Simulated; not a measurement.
# Si4Ag4Sr2, revPBE: a self-consistent calculation at fixed positions

Program: an electronic-structure code (development build), plane waves with its own PAW datasets. The cell is disordered. It was generated, and needn't be a real material.

## Input

Lengths are in Å, energies in eV and positions fractional. Keys for the starting density, mixing and convergence are left out.

```yaml
crystal:
  lattice:
    - [5.842379, 0.162471, -1.310895]
    - [0.213619, 5.5588, -0.207777]
    - [-0.261572, -1.541043, 6.740406]
  atoms:
    - { symbol: Si, position: [0.747178, 0.57573, 0.350908] }
    - { symbol: Si, position: [0.441814, 0.17502, 0.18022] }
    - { symbol: Si, position: [0.953924, 0.526871, 0.684005] }
    - { symbol: Si, position: [0.754463, 0.891042, 0.827776] }
    - { symbol: Ag, position: [0.345942, 0.706488, 0.428401] }
    - { symbol: Ag, position: [0.226963, 0.930375, 0.803851] }
    - { symbol: Ag, position: [0.893327, 0.343684, 0.027013] }
    - { symbol: Ag, position: [0.302438, 0.538364, 0.001635] }
    - { symbol: Sr, position: [0.918865, 0.059392, 0.366296] }
    - { symbol: Sr, position: [0.494531, 0.258731, 0.624793] }
kpoints:
  mp_grid: { grid: [3, 4, 3], shift: [0.5, 0.0, 0.5] }
magnetization:
  spin_polarized: false
scf:
  occupations: { method: fermi_dirac }
  lower_state_search: "off"
hamiltonian:
  pseudopotentials: { kind: paw }
  xc: revpbe
basis:
  ecutwfc: 420
```

## Result

- Free energy: -40032.8965 eV per cell, -4003.2896 eV per atom (its zero depends on the PAW datasets)
- Energy extrapolated to zero smearing: -40032.8259 eV per cell
- Valence electrons: 112
- k-points at the start of the run: 19
- Spin: not polarised

Electrons near each atom are the smooth valence density's integral over a sphere (radii in Å: Si 1.40, Ag 1.40, Sr 1.40). The spheres may overlap, only waves up to 11 Å⁻¹ are summed, and the values aren't ionic charges.

| Atom | Electrons |
|---|---|
| Si 1 | 3.28 |
| Si 2 | 3.10 |
| Si 3 | 3.42 |
| Si 4 | 3.11 |
| Ag 5 | 18.07 |
| Ag 6 | 18.08 |
| Ag 7 | 18.06 |
| Ag 8 | 18.10 |
| Sr 9 | 8.19 |
| Sr 10 | 8.18 |

Long-wave Fourier components of the smooth valence density, as its integral over the cell times exp(-iG·r), in electrons:

| h k l | d, Å | Re | Im |
|---|---|---|---|
| 0 0 1 | 6.475 | 12.9 | 5.61 |
| 1 0 0 | 5.790 | -0.29 | -26.9 |
| 0 1 0 | 5.375 | -9.93 | 3.92 |
| 1 0 -1 | 4.966 | 3.28 | -0.77 |
| 0 1 -1 | 4.764 | -14.3 | -27.6 |
| 1 1 -1 | 4.071 | -7.00 | -0.38 |
| 1 1 0 | 3.952 | 32.1 | -11.8 |
| 1 -1 0 | 3.926 | -22.0 | 12.1 |
| 1 0 1 | 3.869 | 25.1 | -2.46 |
| 0 1 1 | 3.705 | -16.0 | -2.73 |
| 1 -1 1 | 3.382 | 14.7 | 5.24 |
| 1 -1 -1 | 3.334 | -28.6 | 6.44 |
| 0 0 2 | 3.237 | 20.3 | 14.4 |
| 1 0 -2 | 3.179 | -15.4 | -3.82 |

This state isn't known to be the ground state.
